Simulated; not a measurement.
# ZnC8H4Mo, r2SCAN: a self-consistent calculation at fixed positions

Program: an electronic-structure code (development build), plane waves with its own PAW datasets. The cell is a crystal's, with a point defect. It was generated, and needn't be a real material.

## Input

Lengths are in Å, energies in eV and positions fractional. Keys for the starting density, mixing and convergence are left out.

```yaml
crystal:
  lattice:
    - [3.970017, 3.116773, -0.011107]
    - [4.021884, -3.182513, -0.019276]
    - [2.115385, -0.0253, -6.26211]
  atoms:
    - { symbol: Zn, position: [0.002924, 0.992416, 0.998195] }
    - { symbol: C, position: [0.817327, 0.197119, 0.751439] }
    - { symbol: C, position: [0.794898, 0.191601, 0.25443] }
    - { symbol: C, position: [0.392678, 0.411197, 0.589602] }
    - { symbol: C, position: [0.578777, 0.607844, 0.415426] }
    - { symbol: H, position: [0.230886, 0.542886, 0.669742] }
    - { symbol: H, position: [0.466022, 0.761777, 0.32494] }
    - { symbol: H, position: [0.298972, 0.304599, 0.502858] }
    - { symbol: H, position: [0.690644, 0.698978, 0.501129] }
    - { symbol: C, position: [0.544391, 0.193872, 0.759418] }
    - { symbol: C, position: [0.795698, 0.458601, 0.24803] }
    - { symbol: C, position: [0.406009, 0.002462, 0.908881] }
    - { symbol: C, position: [0.978775, 0.58294, 0.103862] }
    - { symbol: Mo, position: [0.387231, 0.588379, 0.895095] }
kpoints:
  mp_grid: { grid: [4, 4, 3], shift: [0.5, 0.5, 0.0] }
magnetization:
  spin_polarized: false
scf:
  occupations: { method: fermi_dirac }
  lower_state_search: "off"
hamiltonian:
  pseudopotentials: { kind: paw }
  xc: r2scan
basis:
  ecutwfc: 500
```

## Result

- Free energy: -10355.5505 eV per cell, -739.6822 eV per atom (its zero depends on the PAW datasets)
- Energy extrapolated to zero smearing: -10355.4483 eV per cell
- Valence electrons: 62
- k-points at the start of the run: 24
- Spin: not polarised

Electrons near each atom are the smooth valence density's integral over a sphere (radii in Å: Zn 1.40, C 1.06, H 0.66, Mo 1.40). The spheres may overlap, only waves up to 11 Å⁻¹ are summed, and the values aren't ionic charges.

| Atom | Electrons |
|---|---|
| Zn 1 | 11.89 |
| C 2 | 3.91 |
| C 3 | 3.82 |
| C 4 | 4.55 |
| C 5 | 4.58 |
| H 6 | 0.95 |
| H 7 | 0.98 |
| H 8 | 0.82 |
| H 9 | 0.83 |
| C 10 | 4.82 |
| C 11 | 4.92 |
| C 12 | 4.05 |
| C 13 | 4.14 |
| Mo 14 | 12.53 |

Long-wave Fourier components of the smooth valence density, as its integral over the cell times exp(-iG·r), in electrons:

| h k l | d, Å | Re | Im |
|---|---|---|---|
| 0 0 1 | 6.254 | 17.7 | 7.27 |
| 0 1 0 | 4.875 | -4.65 | -0.77 |
| 1 0 0 | 4.805 | -3.79 | -0.13 |
| 0 1 1 | 4.310 | 10.8 | 6.14 |
| 1 0 1 | 4.251 | 18.7 | -15.9 |
| 1 1 1 | 3.830 | 3.43 | 7.09 |
| 1 1 0 | 3.781 | 20.0 | 1.18 |
| 0 1 -1 | 3.504 | 6.12 | 3.48 |
| 1 0 -1 | 3.483 | 0.00 | 3.74 |
| 1 -1 0 | 3.149 | 6.30 | 5.58 |
| 0 0 2 | 3.127 | 5.56 | 8.20 |
| 0 1 2 | 2.927 | -0.20 | 7.28 |
| 1 1 2 | 2.917 | 9.64 | 8.17 |
| 1 0 2 | 2.905 | 8.02 | -18.5 |

This state isn't known to be the ground state.
